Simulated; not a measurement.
# Sn, r2SCAN: a self-consistent calculation at fixed positions

Program: an electronic-structure code (development build), plane waves with its own PAW datasets. The system is an isolated atom, molecule or cluster in a periodic box.

## Input

Lengths are in Å, energies in eV and positions fractional. Keys for the starting density, mixing and convergence are left out.

```yaml
crystal:
  lattice:
    - [10.769445, 0.0, 0.0]
    - [0.0, 10.352233, 0.0]
    - [0.0, 0.0, 11.651277]
  atoms:
    - { symbol: Sn, position: [0.811075, 0.152701, 0.897126] }
kpoints:
  mp_grid: { grid: [1, 1, 1], shift: [0.0, 0.0, 0.0] }
magnetization:
  spin_polarized: false
scf:
  occupations: { method: fermi_dirac, width: 0.0642 }
  lower_state_search: "off"
hamiltonian:
  pseudopotentials: { kind: paw }
  xc: r2scan
basis:
  ecutwfc: 500
```

## Result

- Free energy: -6034.5484 eV per cell, -6034.5484 eV per atom (its zero depends on the PAW datasets)
- Energy extrapolated to zero smearing: -6034.4258 eV per cell
- Valence electrons: 14
- k-points at the start of the run: 1
- Spin: not polarised

Electrons near each atom are the smooth valence density's integral over a sphere (radii in Å: Sn 1.40). The spheres may overlap, only waves up to 11 Å⁻¹ are summed, and the values aren't ionic charges.

| Atom | Electrons |
|---|---|
| Sn 1 | 11.95 |

Long-wave Fourier components of the smooth valence density, as its integral over the cell times exp(-iG·r), in electrons:

| h k l | d, Å | Re | Im |
|---|---|---|---|
| 0 0 1 | 11.651 | 10.6 | 8.03 |
| 1 0 0 | 10.769 | 4.95 | 12.3 |
| 0 1 0 | 10.352 | 7.56 | -10.8 |
| 1 0 1 | 7.909 | -3.28 | 12.2 |
| 1 0 -1 | 7.909 | 10.8 | 6.51 |
| 0 1 1 | 7.739 | 12.0 | -3.88 |
| 0 1 -1 | 7.739 | -0.44 | -12.6 |
| 1 1 0 | 7.463 | 12.2 | 2.82 |
| 1 -1 0 | 7.463 | -6.80 | 10.5 |
| 1 1 1 | 6.285 | 7.68 | 9.18 |
| 1 1 -1 | 6.285 | 10.9 | -4.87 |
| 1 -1 1 | 6.285 | -11.3 | 4.09 |
| 1 -1 -1 | 6.285 | 0.84 | 11.9 |
| 0 0 2 | 5.826 | 3.21 | 11.2 |

This state isn't known to be the ground state.
